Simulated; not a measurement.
# Rb2O10Am2C2, a composed functional: a self-consistent calculation at fixed positions

Program: an electronic-structure code (development build), plane waves with its own PAW datasets. The cell matches entry 1527345 of the Crystallography Open Database, at 1.041 times its volume per atom.

## Input

Lengths are in Å, energies in eV and positions fractional. Keys for the starting density, mixing and convergence are left out.

```yaml
crystal:
  lattice:
    - [2.594763, 4.494261, 0.0]
    - [-2.594763, 4.494261, 0.0]
    - [0.0, 0.0, 10.602039]
  atoms:
    - { symbol: Rb, position: [0.0, 0.0, 0.0] }
    - { symbol: Rb, position: [0.0, 0.0, 0.5] }
    - { symbol: O, position: [0.3333, 0.3334, 0.435] }
    - { symbol: O, position: [0.6666, 0.6667, 0.935] }
    - { symbol: O, position: [0.3333, 0.3334, 0.065] }
    - { symbol: O, position: [0.6667, 0.6667, 0.565] }
    - { symbol: Am, position: [0.3333, 0.3334, 0.25] }
    - { symbol: Am, position: [0.6666, 0.6667, 0.75] }
    - { symbol: O, position: [0.811, 0.811, 0.25] }
    - { symbol: O, position: [0.189, 0.622, 0.75] }
    - { symbol: O, position: [0.378, 0.811, 0.25] }
    - { symbol: O, position: [0.189, 0.189, 0.75] }
    - { symbol: O, position: [0.811, 0.378, 0.25] }
    - { symbol: O, position: [0.622, 0.189, 0.75] }
    - { symbol: C, position: [0.6667, 0.6666, 0.25] }
    - { symbol: C, position: [0.3334, 0.3333, 0.75] }
kpoints:
  mp_grid: { grid: [4, 4, 2], shift: [0.0, 0.0, 0.5] }
magnetization:
  spin_polarized: false
scf:
  occupations: { method: fermi_dirac }
  lower_state_search: "off"
hamiltonian:
  pseudopotentials: { kind: paw }
  xc: { exchange: { slater: 0.27, pbe: 0.73 }, correlation: lda }
basis:
  ecutwfc: 420
```

## Result

- Free energy: -43928.7593 eV per cell, -2745.5475 eV per atom (its zero depends on the PAW datasets)
- Energy extrapolated to zero smearing: -43928.3417 eV per cell
- Valence electrons: 120
- k-points at the start of the run: 16
- Spin: not polarised

Electrons near each atom are the smooth valence density's integral over a sphere (radii in Å: Rb 1.40, O 0.95, Am 1.40, C 1.06). The spheres may overlap, only waves up to 11 Å⁻¹ are summed, and the values aren't ionic charges.

| Atom | Electrons |
|---|---|
| Rb 1 | 7.46 |
| Rb 2 | 7.46 |
| O 3 | 5.58 |
| O 4 | 5.58 |
| O 5 | 5.58 |
| O 6 | 5.58 |
| Am 7 | 14.73 |
| Am 8 | 14.73 |
| O 9 | 5.93 |
| O 10 | 5.93 |
| O 11 | 5.93 |
| O 12 | 5.93 |
| O 13 | 5.93 |
| O 14 | 5.93 |
| C 15 | 5.86 |
| C 16 | 5.86 |

Long-wave Fourier components of the smooth valence density, as the integral over the cell of the density times exp(-iG·r), in electrons:

| h k l | d, Å | Re | Im |
|---|---|---|---|
| 0 0 2 | 5.301 | -36.6 | 0.00 |
| 0 1 0 | 4.494 | -12.9 | 0.01 |
| 1 0 0 | 4.494 | -12.9 | 0.00 |
| 1 1 0 | 4.494 | -12.9 | 0.00 |
| 0 1 1 | 4.138 | -10.2 | 0.01 |
| 0 1 -1 | 4.138 | 10.2 | -0.01 |
| 1 0 1 | 4.138 | -10.2 | -0.01 |
| 1 0 -1 | 4.138 | 10.2 | 0.01 |
| 1 1 1 | 4.138 | 10.2 | 0.00 |
| 1 1 -1 | 4.138 | -10.2 | 0.00 |
| 0 1 2 | 3.428 | 14.9 | 0.00 |
| 0 1 -2 | 3.428 | 14.9 | 0.00 |
| 1 0 2 | 3.428 | 14.9 | 0.00 |
| 1 0 -2 | 3.428 | 14.9 | 0.00 |

This state isn't known to be the ground state.
